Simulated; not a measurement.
# UO6B2, r2SCAN: a self-consistent calculation at fixed positions

Program: an electronic-structure code (development build), plane waves with its own PAW datasets. The cell matches entry 4315184 of the Crystallography Open Database, at 1.000 times its volume per atom.

## Input

Lengths are in Å, energies in eV and positions fractional. Keys for the starting density, mixing and convergence are left out.

```yaml
crystal:
  lattice:
    - [5.23035, 2.09315, 0.0]
    - [5.23035, -2.09315, 0.0]
    - [1.90257, 0.0, -5.29358]
  atoms:
    - { symbol: U, position: [0.0373, 0.9627, 0.0] }
    - { symbol: O, position: [0.1498, 0.0698, 0.1784] }
    - { symbol: O, position: [0.9302, 0.8502, 0.8216] }
    - { symbol: B, position: [0.4435, 0.1575, 0.397] }
    - { symbol: B, position: [0.8425, 0.5565, 0.603] }
    - { symbol: O, position: [0.4329, 0.3729, 0.2053] }
    - { symbol: O, position: [0.6271, 0.5671, 0.7947] }
    - { symbol: O, position: [0.7553, 0.8177, 0.4039] }
    - { symbol: O, position: [0.1823, 0.2447, 0.5961] }
kpoints:
  mp_grid: { grid: [5, 5, 4], shift: [0.0, 0.0, 0.0] }
magnetization:
  spin_polarized: false
scf:
  occupations: { method: methfessel_paxton, width: 0.0992 }
  lower_state_search: standard
hamiltonian:
  pseudopotentials: { kind: paw }
  xc: r2scan
basis:
  ecutwfc: 500
```

## Result

- Free energy: -17833.9374 eV per cell, -1981.5486 eV per atom (its zero depends on the PAW datasets)
- Energy extrapolated to zero smearing: -17833.9374 eV per cell
- Valence electrons: 56
- k-points at the start of the run: 33
- Spin: not polarised

Electrons near each atom are the smooth valence density's integral over a sphere (radii in Å: U 1.40, O 0.95, B 1.15). The spheres may overlap, only waves up to 11 Å⁻¹ are summed, and the values aren't ionic charges.

| Atom | Electrons |
|---|---|
| U 1 | 12.06 |
| O 2 | 5.88 |
| O 3 | 5.88 |
| B 4 | 5.50 |
| B 5 | 5.50 |
| O 6 | 5.95 |
| O 7 | 5.95 |
| O 8 | 6.09 |
| O 9 | 6.09 |

Long-wave Fourier components of the smooth valence density, as the integral over the cell of the density times exp(-iG·r), in electrons:

| h k l | d, Å | Re | Im |
|---|---|---|---|
| 0 0 1 | 5.294 | 5.34 | 0.00 |
| 1 1 0 | 4.922 | 2.25 | 0.00 |
| 1 1 1 | 4.428 | 24.8 | 0.00 |
| 0 1 0 | 3.852 | 8.25 | 0.90 |
| 1 0 0 | 3.852 | 8.25 | -0.90 |
| 0 1 1 | 3.332 | -0.50 | -1.88 |
| 1 0 1 | 3.332 | -0.50 | 1.88 |
| 1 1 -1 | 3.117 | 12.2 | 0.00 |
| 0 1 -1 | 2.936 | 10.3 | 6.37 |
| 1 0 -1 | 2.936 | 10.3 | -6.37 |
| 1 1 2 | 2.751 | -9.09 | 0.00 |
| 0 0 2 | 2.647 | -4.42 | 0.00 |
| 1 2 1 | 2.611 | -10.4 | -2.96 |
| 2 1 1 | 2.611 | -10.4 | 2.96 |

This state isn't known to be the ground state.
